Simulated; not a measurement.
# GaCdSe3, PBE0: a self-consistent calculation at fixed positions

Program: an electronic-structure code (development build), plane waves with its own PAW datasets. The cell is a known structure type with other elements put in, at an estimated volume. It was generated, and needn't be a real material.

## Input

Lengths are in Å, energies in eV and positions fractional. Keys for the starting density, mixing and convergence are left out.

```yaml
crystal:
  lattice:
    - [4.826918, 0.0, 0.0]
    - [0.0, 4.826918, 0.0]
    - [0.0, 0.0, 4.826918]
  atoms:
    - { symbol: Ga, position: [0.0, 0.0, 0.0] }
    - { symbol: Cd, position: [0.5, 0.5, 0.5] }
    - { symbol: Se, position: [0.0, 0.5, 0.5] }
    - { symbol: Se, position: [0.5, 0.0, 0.5] }
    - { symbol: Se, position: [0.5, 0.5, 0.0] }
kpoints:
  mp_grid: { grid: [2, 2, 2], shift: [0, 0, 0] }
magnetization:
  spin_polarized: false
scf:
  occupations: { method: fermi_dirac }
hamiltonian:
  pseudopotentials: { kind: paw }
  xc: pbe0
basis:
  ecutwfc: 420
```

## Result

The hybrid ran on the mesh above. Its free energy and density were then corrected to a 4×4×4 mesh, by adding the change that a PBE run showed between the two meshes.

- Free energy: -28448.7905 eV per cell, -5689.7581 eV per atom (its zero depends on the PAW datasets)
- Valence electrons: 81
- k-points at the start of the run: 4
- Spin: not polarised

Electrons near each atom are the smooth valence density's integral over a sphere (radii in Å: Ga 1.40, Cd 1.40, Se 1.40). The spheres may overlap, only waves up to 11 Å⁻¹ are summed, and the values aren't ionic charges.

| Atom | Electrons |
|---|---|
| Ga 1 | 11.38 |
| Cd 2 | 19.44 |
| Se 3 | 14.99 |
| Se 4 | 14.99 |
| Se 5 | 14.99 |

Long-wave Fourier components of the smooth valence density, as its integral over the cell times exp(-iG·r), in electrons:

| h k l | d, Å | Re | Im |
|---|---|---|---|
| 0 0 1 | 4.827 | -19.4 | 0.00 |
| 0 1 0 | 4.827 | -19.4 | 0.00 |
| 1 0 0 | 4.827 | -19.4 | 0.00 |
| 0 1 1 | 3.413 | 12.3 | 0.00 |
| 0 1 -1 | 3.413 | 12.3 | 0.00 |
| 1 0 1 | 3.413 | 12.3 | 0.00 |
| 1 0 -1 | 3.413 | 12.3 | 0.00 |
| 1 1 0 | 3.413 | 12.3 | 0.00 |
| 1 -1 0 | 3.413 | 12.3 | 0.00 |
| 1 1 1 | 2.787 | 26.8 | 0.00 |
| 1 1 -1 | 2.787 | 26.8 | 0.00 |
| 1 -1 1 | 2.787 | 26.8 | 0.00 |
| 1 -1 -1 | 2.787 | 26.8 | 0.00 |
| 0 0 2 | 2.413 | 47.0 | 0.00 |

This state isn't known to be the ground state.
